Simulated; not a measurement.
# HgS4Cd, PBE: a self-consistent calculation at fixed positions

Program: an electronic-structure code (development build), plane waves with its own PAW datasets. The cell is strained, with displaced atoms. It was generated, and needn't be a real material.

## Input

Lengths are in Å, energies in eV and positions fractional. Keys for the starting density, mixing and convergence are left out.

```yaml
crystal:
  lattice:
    - [-0.010428, -0.017999, 4.304011]
    - [5.648951, -5.723171, 2.162043]
    - [5.654351, 5.718144, -2.189689]
  atoms:
    - { symbol: Hg, position: [0.96451, 0.996844, 0.994238] }
    - { symbol: S, position: [0.405517, 0.019221, 0.276109] }
    - { symbol: S, position: [0.562131, 0.26696, 0.980897] }
    - { symbol: S, position: [0.144925, 0.974435, 0.714786] }
    - { symbol: S, position: [0.85701, 0.723428, 0.020031] }
    - { symbol: Cd, position: [0.754026, 0.49603, 0.508302] }
kpoints:
  mp_grid: { grid: [5, 3, 3], shift: [0.5, 0.5, 0.0] }
magnetization:
  spin_polarized: false
scf:
  occupations: { method: cold, width: 0.0846 }
  lower_state_search: "off"
hamiltonian:
  pseudopotentials: { kind: paw }
  xc: pbe
basis:
  ecutwfc: 420
```

## Result

- Free energy: -25667.4623 eV per cell, -4277.9104 eV per atom (its zero depends on the PAW datasets)
- Energy extrapolated to zero smearing: -25667.4565 eV per cell
- Valence electrons: 64
- k-points at the start of the run: 23
- Spin: not polarised

Electrons near each atom are the smooth valence density's integral over a sphere (radii in Å: Hg 1.40, S 1.32, Cd 1.40). The spheres may overlap, only waves up to 11 Å⁻¹ are summed, and the values aren't ionic charges.

| Atom | Electrons |
|---|---|
| Hg 1 | 18.56 |
| S 2 | 4.83 |
| S 3 | 4.91 |
| S 4 | 4.84 |
| S 5 | 4.90 |
| Cd 6 | 18.47 |

Long-wave Fourier components of the smooth valence density, as its integral over the cell times exp(-iG·r), in electrons:

| h k l | d, Å | Re | Im |
|---|---|---|---|
| 0 1 0 | 8.038 | 9.04 | 0.07 |
| 0 0 1 | 8.031 | 8.47 | 1.55 |
| 0 1 -1 | 5.712 | 31.7 | 0.99 |
| 0 1 1 | 5.652 | 31.3 | 0.34 |
| 1 1 -1 | 4.039 | 11.8 | 18.1 |
| 1 0 -1 | 4.029 | 13.1 | -12.2 |
| 0 2 0 | 4.019 | 30.6 | 1.22 |
| 1 0 0 | 4.016 | 13.1 | 18.3 |
| 1 1 0 | 4.016 | 12.5 | -11.2 |
| 0 0 2 | 4.016 | 30.8 | -0.99 |
| 0 2 -1 | 3.609 | -6.24 | -1.86 |
| 0 1 -2 | 3.607 | -9.52 | -2.53 |
| 0 2 1 | 3.579 | -10.2 | 0.53 |
| 0 1 2 | 3.577 | -5.75 | 2.06 |

This state isn't known to be the ground state.
